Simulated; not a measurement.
# SrY2Bi2, a composed functional: a self-consistent calculation at fixed positions

Program: an electronic-structure code (development build), plane waves with its own PAW datasets. The cell is a known structure type with other elements put in, at an estimated volume, with no exact symmetry. It was generated, and needn't be a real material.

## Input

Lengths are in Å, energies in eV and positions fractional. Keys for the starting density, mixing and convergence are left out.

```yaml
crystal:
  lattice:
    - [2.45124643, 4.22414378, -0.01505475]
    - [-2.42858206, 4.21105872, -0.03617208]
    - [0.03507759, -0.04912756, 8.01829657]
  atoms:
    - { symbol: Sr, position: [0.015936, 0.955875, 0.02178] }
    - { symbol: "Y", position: [0.387051, 0.235027, 0.610712] }
    - { symbol: "Y", position: [0.707404, 0.627309, 0.367148] }
    - { symbol: Bi, position: [0.258226, 0.361102, 0.205669] }
    - { symbol: Bi, position: [0.651956, 0.633226, 0.684027] }
kpoints:
  mp_grid: { grid: [4, 4, 3], shift: [0.5, 0.5, 0.5] }
magnetization:
  spin_polarized: false
scf:
  occupations: { method: cold, width: 0.0196 }
  lower_state_search: "off"
hamiltonian:
  pseudopotentials: { kind: paw }
  xc:
    exchange: { pbe: { weight: 1.0, kappa: 1.152, mu: 0.1478 } }
    correlation: lyp
basis:
  ecutwfc: 420
```

## Result

- Free energy: -35627.2159 eV per cell, -7125.4432 eV per atom (its zero depends on the PAW datasets)
- Energy extrapolated to zero smearing: -35627.2157 eV per cell
- Valence electrons: 62
- k-points at the start of the run: 24
- Spin: not polarised

Electrons near each atom are the smooth valence density's integral over a sphere (radii in Å: Sr 1.40, Y 1.40, Bi 1.40). The spheres may overlap, only waves up to 11 Å⁻¹ are summed, and the values aren't ionic charges.

| Atom | Electrons |
|---|---|
| Sr 1 | 8.08 |
| Y 2 | 9.09 |
| Y 3 | 9.19 |
| Bi 4 | 13.21 |
| Bi 5 | 13.35 |

Long-wave Fourier components of the smooth valence density, as its integral over the cell times exp(-iG·r), in electrons:

| h k l | d, Å | Re | Im |
|---|---|---|---|
| 0 0 1 | 8.018 | -7.10 | -2.85 |
| 1 0 0 | 4.234 | -7.77 | -0.26 |
| 1 1 0 | 4.217 | -12.7 | -3.25 |
| 0 1 0 | 4.214 | -12.2 | -0.47 |
| 0 0 2 | 4.009 | -9.16 | -14.7 |
| 1 1 -1 | 3.751 | 2.10 | 3.41 |
| 0 1 -1 | 3.751 | 15.0 | -4.69 |
| 1 0 1 | 3.746 | 3.36 | -15.0 |
| 1 0 -1 | 3.742 | 22.2 | -0.03 |
| 1 1 1 | 3.714 | 18.5 | 10.5 |
| 0 1 1 | 3.709 | 2.84 | 1.42 |
| 0 1 -2 | 2.925 | 19.5 | -0.19 |
| 1 1 -2 | 2.924 | 4.44 | -1.65 |
| 1 0 2 | 2.913 | -0.73 | 5.60 |

This state isn't known to be the ground state.
